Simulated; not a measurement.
# Tl2Bi2, PBE with spin-orbit coupling: a self-consistent calculation at fixed positions

Program: an electronic-structure code (development build), plane waves with its own PAW datasets. The cell is a known structure type with other elements put in, then strained and with its atoms displaced. It was generated, and needn't be a real material.

## Input

Lengths are in Å, energies in eV and positions fractional. Keys for the starting density, mixing and convergence are left out.

```yaml
crystal:
  lattice:
    - [-0.098608, 4.008813, 3.838298]
    - [3.698687, 0.001307, 3.738383]
    - [3.883983, 4.094194, -0.183989]
  atoms:
    - { symbol: Tl, position: [0.505225, 0.522434, 0.512358] }
    - { symbol: Tl, position: [0.734431, 0.782938, 0.717576] }
    - { symbol: Bi, position: [0.011242, 0.00735, 0.947007] }
    - { symbol: Bi, position: [0.260581, 0.255103, 0.233835] }
kpoints:
  mp_grid: { grid: [4, 4, 4], shift: [0.0, 0.0, 0.5] }
magnetization:
  noncollinear: true
  spin_orbit: true
scf:
  occupations: { method: cold, width: 0.1679 }
hamiltonian:
  pseudopotentials: { kind: paw_fr }
  xc: pbe
basis:
  ecutwfc: 420
```

## Result

- Free energy: -47836.6419 eV per cell, -11959.1605 eV per atom (its zero depends on the PAW datasets)
- Energy extrapolated to zero smearing: -47836.6409 eV per cell
- Valence electrons: 56
- k-points at the start of the run: 32
- Spin: spinor wavefunctions, with every site's spin moment under 0.01 μB

Electrons near each atom are the smooth valence density's integral over a sphere (radii in Å: Tl 1.40, Bi 1.40). The spheres may overlap, only waves up to 11 Å⁻¹ are summed, and the values aren't ionic charges.

| Atom | Electrons |
|---|---|
| Tl 1 | 11.28 |
| Tl 2 | 11.28 |
| Bi 3 | 12.81 |
| Bi 4 | 12.81 |

Long-wave Fourier components of the smooth valence density, as its integral over the cell times exp(-iG·r), in electrons:

| h k l | d, Å | Re | Im |
|---|---|---|---|
| 0 0 1 | 4.705 | 0.01 | 2.83 |
| 1 0 0 | 4.574 | -0.28 | -1.90 |
| 1 1 1 | 4.412 | 2.29 | 6.09 |
| 0 1 0 | 4.409 | 3.06 | -0.77 |
| 1 0 1 | 4.050 | 0.01 | -1.35 |
| 1 1 0 | 3.872 | -0.09 | -0.73 |
| 0 1 1 | 3.832 | -0.58 | 0.26 |
| 1 0 -1 | 2.829 | 26.9 | -4.53 |
| 0 1 -1 | 2.827 | 26.5 | -6.70 |
| 1 1 2 | 2.813 | 25.7 | 4.41 |
| 2 1 1 | 2.771 | 26.5 | 0.02 |
| 1 -1 0 | 2.755 | 26.5 | 2.12 |
| 1 2 1 | 2.629 | 24.7 | -1.96 |
| 1 0 2 | 2.465 | 1.59 | 5.85 |

This state isn't known to be the ground state.
